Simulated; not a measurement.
# CaCuO2, r2SCAN +U: a self-consistent calculation at fixed positions

Program: an electronic-structure code (development build), plane waves with its own PAW datasets. The cell is strained, with displaced atoms. It was generated, and needn't be a real material.

## Input

Lengths are in Å, energies in eV and positions fractional. Keys for the starting density, mixing and convergence are left out.

```yaml
crystal:
  lattice:
    - [3.930575, 0.135607, -0.011424]
    - [0.135607, 3.820813, 0.091118]
    - [-0.009413, 0.075078, 3.09766]
  atoms:
    - { symbol: Ca, position: [0.503759, 0.500017, 0.512299] }
    - { symbol: Cu, position: [0.007653, 0.974231, 0.032139] }
    - { symbol: O, position: [0.997534, 0.485399, 0.007454] }
    - { symbol: O, position: [0.503314, 0.995099, 0.998757] }
kpoints:
  mp_grid: { grid: [5, 5, 6], shift: [0.0, 0.5, 0.0] }
magnetization:
  spin_polarized: false
scf:
  occupations: { method: fermi_dirac }
hamiltonian:
  pseudopotentials: { kind: paw }
  xc: r2scan
  hubbard: { projectors: atomic, sites: [{ species: Cu, l: d, u_eff: 6.82 }] }
basis:
  ecutwfc: 500
```

## Result

- Free energy: -9591.5487 eV per cell, -2397.8872 eV per atom (its zero depends on the PAW datasets)
- Energy extrapolated to zero smearing: -9591.5399 eV per cell
- Valence electrons: 41
- k-points at the start of the run: 76
- Spin: not polarised

Electrons near each atom are the smooth valence density's integral over a sphere (radii in Å: Ca 1.40, Cu 1.40, O 0.95). The spheres may overlap, only waves up to 11 Å⁻¹ are summed, and the values aren't ionic charges.

| Atom | Electrons |
|---|---|
| Ca 1 | 8.60 |
| Cu 2 | 19.24 |
| O 3 | 5.70 |
| O 4 | 5.69 |

Eigenvalues of the Hubbard occupation matrices (for one spin):

- Cu 2 3d: 0.86 0.98 1.00 1.00 1.00

Long-wave Fourier components of the smooth valence density, as its integral over the cell times exp(-iG·r), in electrons:

| h k l | d, Å | Re | Im |
|---|---|---|---|
| 1 0 0 | 3.923 | 9.12 | -0.42 |
| 0 1 0 | 3.811 | 8.92 | 2.25 |
| 0 0 1 | 3.095 | 17.8 | -2.68 |
| 1 1 0 | 2.835 | 10.7 | 0.97 |
| 1 -1 0 | 2.642 | 10.1 | -2.45 |
| 0 1 1 | 2.461 | 17.8 | -0.91 |
| 1 0 -1 | 2.440 | 17.5 | 2.61 |
| 1 0 1 | 2.420 | 17.1 | -3.75 |
| 0 1 -1 | 2.347 | 16.4 | 4.47 |
| 1 1 1 | 2.122 | 1.53 | -0.92 |
| 1 1 -1 | 2.060 | 1.19 | 2.96 |
| 1 -1 -1 | 2.050 | 1.73 | -0.02 |
| 1 -1 1 | 1.972 | 1.03 | -3.70 |
| 2 0 0 | 1.962 | 20.6 | -1.29 |

This state isn't known to be the ground state.
